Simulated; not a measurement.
# Y2O4Cu2, r2SCAN with spin-orbit coupling: a self-consistent calculation at fixed positions

Program: an electronic-structure code (development build), plane waves with its own PAW datasets. The cell is strained, with displaced atoms. It was generated, and needn't be a real material.

## Input

Lengths are in Å, energies in eV and positions fractional. Keys for the starting density, mixing and convergence are left out.

```yaml
crystal:
  lattice:
    - [1.669361, 3.101148, 0.023044]
    - [-1.860628, 3.211576, 0.037665]
    - [-0.047116, 0.112946, 11.853851]
  atoms:
    - { symbol: "Y", position: [0.052061, 0.049579, 0.000128] }
    - { symbol: "Y", position: [0.9804, 0.993873, 0.506116] }
    - { symbol: O, position: [0.358604, 0.342854, 0.080166] }
    - { symbol: O, position: [0.617635, 0.795301, 0.599887] }
    - { symbol: O, position: [0.427364, 0.294455, 0.408555] }
    - { symbol: O, position: [0.669317, 0.658092, 0.929477] }
    - { symbol: Cu, position: [0.301113, 0.331239, 0.259757], spin: 1, spin_axis: [-0.00397, 0.00953, 0.99995] }
    - { symbol: Cu, position: [0.60326, 0.713357, 0.775325], spin: 1, spin_axis: [-0.00397, 0.00953, 0.99995] }
kpoints:
  mp_grid: { grid: [6, 6, 2], shift: [0.0, 0.5, 0.5] }
magnetization:
  noncollinear: true
  spin_orbit: true
scf:
  occupations: { method: gaussian, width: 0.1063 }
hamiltonian:
  pseudopotentials: { kind: paw_fr }
  xc: r2scan
basis:
  ecutwfc: 500
```

## Result

- Free energy: -23251.1631 eV per cell, -2906.3954 eV per atom (its zero depends on the PAW datasets)
- Energy extrapolated to zero smearing: -23251.1631 eV per cell
- Valence electrons: 84
- k-points at the start of the run: 72
- Spin: spinor wavefunctions, with every site's spin moment under 0.01 μB

Electrons near each atom are the smooth valence density's integral over a sphere (radii in Å: Y 1.40, O 0.95, Cu 1.40). The spheres may overlap, only waves up to 11 Å⁻¹ are summed, and the values aren't ionic charges.

| Atom | Electrons |
|---|---|
| Y 1 | 9.23 |
| Y 2 | 9.12 |
| O 3 | 5.72 |
| O 4 | 5.71 |
| O 5 | 5.77 |
| O 6 | 5.83 |
| Cu 7 | 18.58 |
| Cu 8 | 18.56 |

Long-wave Fourier components of the smooth valence density, as the integral over the cell of the density times exp(-iG·r), in electrons:

| h k l | d, Å | Re | Im |
|---|---|---|---|
| 0 0 1 | 11.852 | 2.63 | 0.10 |
| 0 0 2 | 5.926 | -6.02 | 6.28 |
| 0 0 3 | 3.951 | -0.38 | 1.95 |
| 0 1 0 | 3.160 | -4.93 | 0.02 |
| 1 1 0 | 3.151 | -14.6 | -2.48 |
| 0 1 1 | 3.066 | -40.3 | 7.10 |
| 1 1 1 | 3.060 | 31.2 | -6.54 |
| 0 1 -1 | 3.042 | 30.5 | -4.19 |
| 1 1 -1 | 3.031 | -32.2 | -10.5 |
| 1 0 0 | 2.999 | -18.6 | -4.54 |
| 0 0 4 | 2.963 | 26.7 | -12.0 |
| 1 0 1 | 2.909 | -28.4 | -6.23 |
| 1 0 -1 | 2.905 | 28.1 | 5.54 |
| 0 1 2 | 2.807 | 15.7 | -6.52 |

This state isn't known to be the ground state.
